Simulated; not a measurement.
# Os, r2SCAN: a self-consistent calculation at fixed positions

Program: an electronic-structure code (development build), plane waves with its own PAW datasets. The cell is a known structure type with other elements put in, at an estimated volume. It was generated, and needn't be a real material.

## Input

Lengths are in Å, energies in eV and positions fractional. Keys for the starting density, mixing and convergence are left out.

```yaml
crystal:
  lattice:
    - [0.0, 1.929915, 1.929915]
    - [1.929915, 0.0, 1.929915]
    - [1.929915, 1.929915, 0.0]
  atoms:
    - { symbol: Os, position: [0.0, 0.0, 0.0] }
kpoints:
  mp_grid: { grid: [8, 8, 8], shift: [0.0, 0.0, 0.0] }
magnetization:
  spin_polarized: false
scf:
  occupations: { method: fermi_dirac, width: 0.091 }
  lower_state_search: "off"
hamiltonian:
  pseudopotentials: { kind: paw }
  xc: r2scan
basis:
  ecutwfc: 500
```

## Result

- Free energy: -11397.4987 eV per cell, -11397.4987 eV per atom (its zero depends on the PAW datasets)
- Energy extrapolated to zero smearing: -11397.4854 eV per cell
- Valence electrons: 16
- k-points at the start of the run: 29
- Spin: not polarised

Electrons near each atom are the smooth valence density's integral over a sphere (radii in Å: Os 1.40). The spheres may overlap, only waves up to 11 Å⁻¹ are summed, and the values aren't ionic charges.

| Atom | Electrons |
|---|---|
| Os 1 | 15.10 |

Long-wave Fourier components of the smooth valence density, as its integral over the cell times exp(-iG·r), in electrons:

| h k l | d, Å | Re | Im |
|---|---|---|---|
| 1 1 1 | 2.228 | 6.11 | 0.00 |
| 0 0 1 | 2.228 | 6.11 | 0.00 |
| 0 1 0 | 2.228 | 6.11 | 0.00 |
| 1 0 0 | 2.228 | 6.11 | 0.00 |
| 0 1 1 | 1.930 | 4.72 | 0.00 |
| 1 0 1 | 1.930 | 4.72 | 0.00 |
| 1 1 0 | 1.930 | 4.72 | 0.00 |
| 1 1 2 | 1.365 | 1.91 | 0.00 |
| 1 2 1 | 1.365 | 1.91 | 0.00 |
| 1 -1 0 | 1.365 | 1.91 | 0.00 |
| 2 1 1 | 1.365 | 1.91 | 0.00 |
| 0 1 -1 | 1.365 | 1.91 | 0.00 |
| 1 0 -1 | 1.365 | 1.91 | 0.00 |
| 0 2 1 | 1.164 | 0.91 | 0.00 |

This state isn't known to be the ground state.
